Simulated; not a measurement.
# H3LaV, a composed functional: a self-consistent calculation at fixed positions

Program: an electronic-structure code (development build), plane waves with its own PAW datasets. The cell is a known structure type with other elements put in, at an estimated volume. It was generated, and needn't be a real material.

## Input

Lengths are in Å, energies in eV and positions fractional. Keys for the starting density, mixing and convergence are left out.

```yaml
crystal:
  lattice:
    - [3.831104, 0.0, 0.0]
    - [0.0, 3.831104, 0.0]
    - [0.0, 0.0, 3.831104]
  atoms:
    - { symbol: H, position: [0.5, 0.5, 0.0] }
    - { symbol: H, position: [0.0, 0.5, 0.5] }
    - { symbol: H, position: [0.5, 0.0, 0.5] }
    - { symbol: La, position: [0.0, 0.0, 0.0] }
    - { symbol: V, position: [0.5, 0.5, 0.5] }
kpoints:
  mp_grid: { grid: [5, 5, 5], shift: [0.5, 0.5, 0.5] }
magnetization:
  spin_polarized: false
scf:
  occupations: { method: cold, width: 0.0141 }
  lower_state_search: "off"
hamiltonian:
  pseudopotentials: { kind: paw }
  xc: { exchange: pbe, correlation: vwn5 }
basis:
  ecutwfc: 420
```

## Result

- Free energy: -9302.6769 eV per cell, -1860.5354 eV per atom (its zero depends on the PAW datasets)
- Energy extrapolated to zero smearing: -9302.6770 eV per cell
- Valence electrons: 27
- k-points at the start of the run: 10
- Spin: not polarised

Electrons near each atom are the smooth valence density's integral over a sphere (radii in Å: H 0.66, La 1.40, V 1.40). The spheres may overlap, only waves up to 11 Å⁻¹ are summed, and the values aren't ionic charges.

| Atom | Electrons |
|---|---|
| H 1 | 0.71 |
| H 2 | 0.71 |
| H 3 | 0.71 |
| La 4 | 8.29 |
| V 5 | 12.27 |

Long-wave Fourier components of the smooth valence density, as its integral over the cell times exp(-iG·r), in electrons:

| h k l | d, Å | Re | Im |
|---|---|---|---|
| 0 0 1 | 3.831 | -4.89 | 0.00 |
| 0 1 0 | 3.831 | -4.89 | 0.00 |
| 1 0 0 | 3.831 | -4.89 | 0.00 |
| 0 1 1 | 2.709 | 10.4 | 0.00 |
| 0 1 -1 | 2.709 | 10.4 | 0.00 |
| 1 0 1 | 2.709 | 10.4 | 0.00 |
| 1 0 -1 | 2.709 | 10.4 | 0.00 |
| 1 1 0 | 2.709 | 10.4 | 0.00 |
| 1 -1 0 | 2.709 | 10.4 | 0.00 |
| 1 1 1 | 2.212 | -2.75 | 0.00 |
| 1 1 -1 | 2.212 | -2.75 | 0.00 |
| 1 -1 1 | 2.212 | -2.75 | 0.00 |
| 1 -1 -1 | 2.212 | -2.75 | 0.00 |
| 0 0 2 | 1.916 | 7.97 | 0.00 |

This state isn't known to be the ground state.
